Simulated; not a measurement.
# Mg2Mo2O8, PBE: a self-consistent calculation at fixed positions

Program: an electronic-structure code (development build), plane waves with its own PAW datasets. The cell is a known structure type with other elements put in, then strained and with its atoms displaced. It was generated, and needn't be a real material.

## Input

Lengths are in Å, energies in eV and positions fractional. Keys for the starting density, mixing and convergence are left out.

```yaml
crystal:
  lattice:
    - [4.751672, -0.007764, 0.149284]
    - [-0.009398, 5.594707, -0.153527]
    - [0.075864, -0.133217, 5.110657]
  atoms:
    - { symbol: Mg, position: [0.507863, 0.670843, 0.249711] }
    - { symbol: Mg, position: [0.503103, 0.328819, 0.750216] }
    - { symbol: Mo, position: [0.009493, 0.179756, 0.2474] }
    - { symbol: Mo, position: [0.996323, 0.819781, 0.745382] }
    - { symbol: O, position: [0.229637, 0.096753, 0.934202] }
    - { symbol: O, position: [0.76873, 0.101357, 0.575987] }
    - { symbol: O, position: [0.769329, 0.885076, 0.067101] }
    - { symbol: O, position: [0.232738, 0.904719, 0.441705] }
    - { symbol: O, position: [0.261144, 0.382978, 0.401863] }
    - { symbol: O, position: [0.753534, 0.373856, 0.098523] }
    - { symbol: O, position: [0.734476, 0.626625, 0.606073] }
    - { symbol: O, position: [0.263686, 0.622915, 0.904727] }
kpoints:
  mp_grid: { grid: [4, 3, 4], shift: [0.5, 0.5, 0.0] }
magnetization:
  spin_polarized: false
scf:
  occupations: { method: fermi_dirac }
  lower_state_search: "off"
hamiltonian:
  pseudopotentials: { kind: paw }
  xc: pbe
basis:
  ecutwfc: 420
```

## Result

- Free energy: -18305.7404 eV per cell, -1525.4784 eV per atom (its zero depends on the PAW datasets)
- Energy extrapolated to zero smearing: -18305.7404 eV per cell
- Valence electrons: 96
- k-points at the start of the run: 24
- Spin: not polarised

Electrons near each atom are the smooth valence density's integral over a sphere (radii in Å: Mg 1.40, Mo 1.40, O 0.95). The spheres may overlap, only waves up to 11 Å⁻¹ are summed, and the values aren't ionic charges.

| Atom | Electrons |
|---|---|
| Mg 1 | 9.53 |
| Mg 2 | 9.53 |
| Mo 3 | 13.37 |
| Mo 4 | 13.43 |
| O 5 | 5.74 |
| O 6 | 5.70 |
| O 7 | 5.73 |
| O 8 | 5.71 |
| O 9 | 5.71 |
| O 10 | 5.70 |
| O 11 | 5.75 |
| O 12 | 5.67 |

Long-wave Fourier components of the smooth valence density, as the integral over the cell of the density times exp(-iG·r), in electrons:

| h k l | d, Å | Re | Im |
|---|---|---|---|
| 0 1 0 | 5.589 | 3.24 | 0.52 |
| 0 0 1 | 5.100 | 0.16 | 0.66 |
| 1 0 0 | 4.749 | 5.49 | 0.21 |
| 0 1 -1 | 3.872 | 5.89 | -0.48 |
| 0 1 1 | 3.671 | -6.25 | 0.46 |
| 1 -1 0 | 3.622 | 18.3 | -0.05 |
| 1 1 0 | 3.616 | 16.3 | -0.99 |
| 1 0 1 | 3.558 | -0.41 | -0.02 |
| 1 0 -1 | 3.398 | 1.14 | 0.60 |
| 1 -1 1 | 3.055 | 24.3 | -0.28 |
| 1 1 1 | 2.951 | -24.8 | 0.49 |
| 1 1 -1 | 2.949 | 25.0 | -1.82 |
| 1 -1 -1 | 2.860 | -24.4 | 0.81 |
| 0 2 0 | 2.794 | -11.2 | 0.05 |

This state isn't known to be the ground state.
